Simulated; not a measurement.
# Nb2S2C, r2SCANh: a self-consistent calculation at fixed positions

Program: an electronic-structure code (development build), plane waves with its own PAW datasets. The cell is strained, with displaced atoms. It was generated, and needn't be a real material.

## Input

Lengths are in Å, energies in eV and positions fractional. Keys for the starting density, mixing and convergence are left out.

```yaml
crystal:
  lattice:
    - [3.312879, -0.097032, 0.056561]
    - [-1.740472, 2.809361, 0.047052]
    - [0.147882, 0.227433, 8.798678]
  atoms:
    - { symbol: Nb, position: [0.350546, 0.609467, 0.149534], spin: 1.0 }
    - { symbol: Nb, position: [0.591596, 0.329819, 0.852397], spin: 1.0 }
    - { symbol: S, position: [0.317531, 0.668486, 0.671294] }
    - { symbol: S, position: [0.604821, 0.349174, 0.347432] }
    - { symbol: C, position: [0.997167, 0.967937, 0.005235] }
kpoints:
  mp_grid: { grid: [4, 4, 1], shift: [0, 0, 0] }
magnetization:
  spin_polarized: true
scf:
  occupations: { method: fermi_dirac }
hamiltonian:
  pseudopotentials: { kind: paw }
  xc: r2scanh
basis:
  ecutwfc: 500
```

## Result

The hybrid ran on the mesh above. Its free energy and density were then corrected to a 6×6×2 mesh, by adding the change that an r2SCAN run showed between the two meshes.

- Free energy: -11193.6259 eV per cell, -2238.7252 eV per atom (its zero depends on the PAW datasets)
- Valence electrons: 42
- k-points at the start of the run: 10
- Spin: collinear, with every site's spin moment under 0.01 μB

Electrons near each atom are the smooth valence density's integral over a sphere (radii in Å: Nb 1.40, S 1.32, C 1.06). The spheres may overlap, only waves up to 11 Å⁻¹ are summed, and the values aren't ionic charges.

| Atom | Electrons |
|---|---|
| Nb 1 | 11.51 |
| Nb 2 | 11.56 |
| S 3 | 5.48 |
| S 4 | 5.39 |
| C 5 | 3.99 |

Long-wave Fourier components of the smooth valence density, as the integral over the cell of the density times exp(-iG·r), in electrons:

| h k l | d, Å | Re | Im |
|---|---|---|---|
| 0 0 1 | 8.785 | 12.1 | 0.13 |
| 0 0 2 | 4.392 | -5.87 | 0.30 |
| 0 0 3 | 2.928 | -5.01 | -0.89 |
| 1 -1 0 | 2.915 | 0.00 | -0.90 |
| 1 -1 1 | 2.769 | 8.81 | -1.36 |
| 1 -1 -1 | 2.764 | -3.92 | 1.29 |
| 1 0 0 | 2.762 | -9.27 | -2.25 |
| 0 1 0 | 2.754 | -7.93 | -0.90 |
| 1 0 1 | 2.679 | -5.15 | -1.29 |
| 0 1 1 | 2.670 | 2.94 | 1.09 |
| 1 0 -1 | 2.592 | 1.91 | -0.08 |
| 0 1 -1 | 2.588 | -5.12 | -1.73 |
| 1 -1 2 | 2.432 | 15.0 | -0.07 |
| 1 -1 -2 | 2.425 | -9.88 | -1.15 |

This state isn't known to be the ground state.
